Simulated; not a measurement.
# LaS2F2, r2SCAN: a self-consistent calculation at fixed positions

Program: an electronic-structure code (development build), plane waves with its own PAW datasets. The cell is a crystal's, with a point defect. It was generated, and needn't be a real material.

## Input

Lengths are in Å, energies in eV and positions fractional. Keys for the starting density, mixing and convergence are left out.

```yaml
crystal:
  lattice:
    - [4.044971, 0.007957, 0.012247]
    - [0.007957, 4.015878, -0.000726]
    - [0.021212, -0.001257, 6.977802]
  atoms:
    - { symbol: La, position: [0.78742, 0.748096, 0.759128] }
    - { symbol: S, position: [0.260595, 0.252209, 0.645947] }
    - { symbol: S, position: [0.75076, 0.737096, 0.363888] }
    - { symbol: F, position: [0.756461, 0.246743, 0.999957] }
    - { symbol: F, position: [0.239266, 0.745702, 0.993929] }
kpoints:
  mp_grid: { grid: [5, 5, 3], shift: [0.0, 0.0, 0.0] }
magnetization:
  spin_polarized: false
scf:
  occupations: { method: gaussian, width: 0.0616 }
  lower_state_search: "off"
hamiltonian:
  pseudopotentials: { kind: paw }
  xc: r2scan
basis:
  ecutwfc: 500
```

## Result

- Free energy: -9697.4319 eV per cell, -1939.4864 eV per atom (its zero depends on the PAW datasets)
- Energy extrapolated to zero smearing: -9697.4228 eV per cell
- Valence electrons: 37
- k-points at the start of the run: 38
- Spin: not polarised

Electrons near each atom are the smooth valence density's integral over a sphere (radii in Å: La 1.40, S 1.32, F 0.96). The spheres may overlap, only waves up to 11 Å⁻¹ are summed, and the values aren't ionic charges.

| Atom | Electrons |
|---|---|
| La 1 | 8.12 |
| S 2 | 5.12 |
| S 3 | 4.78 |
| F 4 | 6.62 |
| F 5 | 6.63 |

Long-wave Fourier components of the smooth valence density, as its integral over the cell times exp(-iG·r), in electrons:

| h k l | d, Å | Re | Im |
|---|---|---|---|
| 0 0 1 | 6.978 | 7.71 | 9.09 |
| 1 0 0 | 4.045 | 1.83 | 5.65 |
| 0 1 0 | 4.016 | -0.47 | 5.74 |
| 1 0 1 | 3.509 | 1.02 | 1.09 |
| 1 0 -1 | 3.490 | 0.58 | -0.95 |
| 0 0 2 | 3.489 | 5.72 | 0.74 |
| 0 1 -1 | 3.481 | 0.52 | -0.02 |
| 0 1 1 | 3.480 | -0.22 | 0.14 |
| 1 1 0 | 2.856 | 2.47 | 1.22 |
| 1 -1 0 | 2.844 | -2.54 | -1.10 |
| 1 0 2 | 2.650 | -3.90 | -2.42 |
| 1 1 1 | 2.647 | 11.5 | -2.56 |
| 1 1 -1 | 2.639 | 13.4 | 3.39 |
| 1 -1 1 | 2.638 | -11.7 | 3.18 |

This state isn't known to be the ground state.
